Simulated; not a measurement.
# AuAgCs2Cl6, r2SCAN: a self-consistent calculation at fixed positions

Program: an electronic-structure code (development build), plane waves with its own PAW datasets. The cell is strained, with displaced atoms. It was generated, and needn't be a real material.

## Input

Lengths are in Å, energies in eV and positions fractional. Keys for the starting density, mixing and convergence are left out.

```yaml
crystal:
  lattice:
    - [-0.053552, 7.396247, 0.007578]
    - [7.46383, -0.053552, 0.013747]
    - [3.694885, 3.665695, -5.544406]
  atoms:
    - { symbol: Au, position: [0.99708, 0.005056, 0.99798] }
    - { symbol: Ag, position: [0.507329, 0.485034, 0.014705] }
    - { symbol: Cs, position: [0.745938, 0.267127, 0.490185] }
    - { symbol: Cs, position: [0.241267, 0.742318, 0.486125] }
    - { symbol: Cl, position: [0.292823, 0.271883, 0.422851] }
    - { symbol: Cl, position: [0.682501, 0.721717, 0.588362] }
    - { symbol: Cl, position: [0.206576, 0.209003, 0.006525] }
    - { symbol: Cl, position: [0.207927, 0.793205, 0.005346] }
    - { symbol: Cl, position: [0.806505, 0.803893, 0.951886] }
    - { symbol: Cl, position: [0.780129, 0.215172, 0.002525] }
kpoints:
  mp_grid: { grid: [3, 3, 3], shift: [0.0, 0.5, 0.5] }
magnetization:
  spin_polarized: false
scf:
  occupations: { method: fermi_dirac }
  lower_state_search: "off"
hamiltonian:
  pseudopotentials: { kind: paw }
  xc: r2scan
basis:
  ecutwfc: 500
```

## Result

- Free energy: -38653.2625 eV per cell, -3865.3262 eV per atom (its zero depends on the PAW datasets)
- Energy extrapolated to zero smearing: -38653.2622 eV per cell
- Valence electrons: 98
- k-points at the start of the run: 14
- Spin: not polarised

Electrons near each atom are the smooth valence density's integral over a sphere (radii in Å: Au 1.40, Ag 1.40, Cs 1.40, Cl 1.28). The spheres may overlap, only waves up to 11 Å⁻¹ are summed, and the values aren't ionic charges.

| Atom | Electrons |
|---|---|
| Au 1 | 18.18 |
| Ag 2 | 18.07 |
| Cs 3 | 6.67 |
| Cs 4 | 6.67 |
| Cl 5 | 6.28 |
| Cl 6 | 6.23 |
| Cl 7 | 6.32 |
| Cl 8 | 6.29 |
| Cl 9 | 6.26 |
| Cl 10 | 6.29 |

Long-wave Fourier components of the smooth valence density, as the integral over the cell of the density times exp(-iG·r), in electrons:

| h k l | d, Å | Re | Im |
|---|---|---|---|
| 0 1 0 | 6.206 | 3.19 | -2.32 |
| 0 1 1 | 6.185 | 1.01 | -0.24 |
| 1 0 0 | 6.162 | 2.10 | 0.73 |
| 1 0 1 | 6.151 | 1.60 | 2.90 |
| 0 0 1 | 5.555 | 32.8 | -0.69 |
| 1 -1 0 | 5.292 | 32.6 | -2.33 |
| 1 1 1 | 5.216 | 32.7 | -1.68 |
| 1 -1 1 | 3.834 | 28.5 | -0.57 |
| 1 -1 -1 | 3.829 | 30.8 | -2.76 |
| 1 1 0 | 3.810 | 30.5 | 0.53 |
| 1 1 2 | 3.795 | 29.0 | -2.59 |
| 0 2 1 | 3.732 | 29.1 | 1.07 |
| 2 0 1 | 3.698 | 28.6 | -0.40 |
| 0 1 -1 | 3.322 | 10.2 | -3.46 |

This state isn't known to be the ground state.
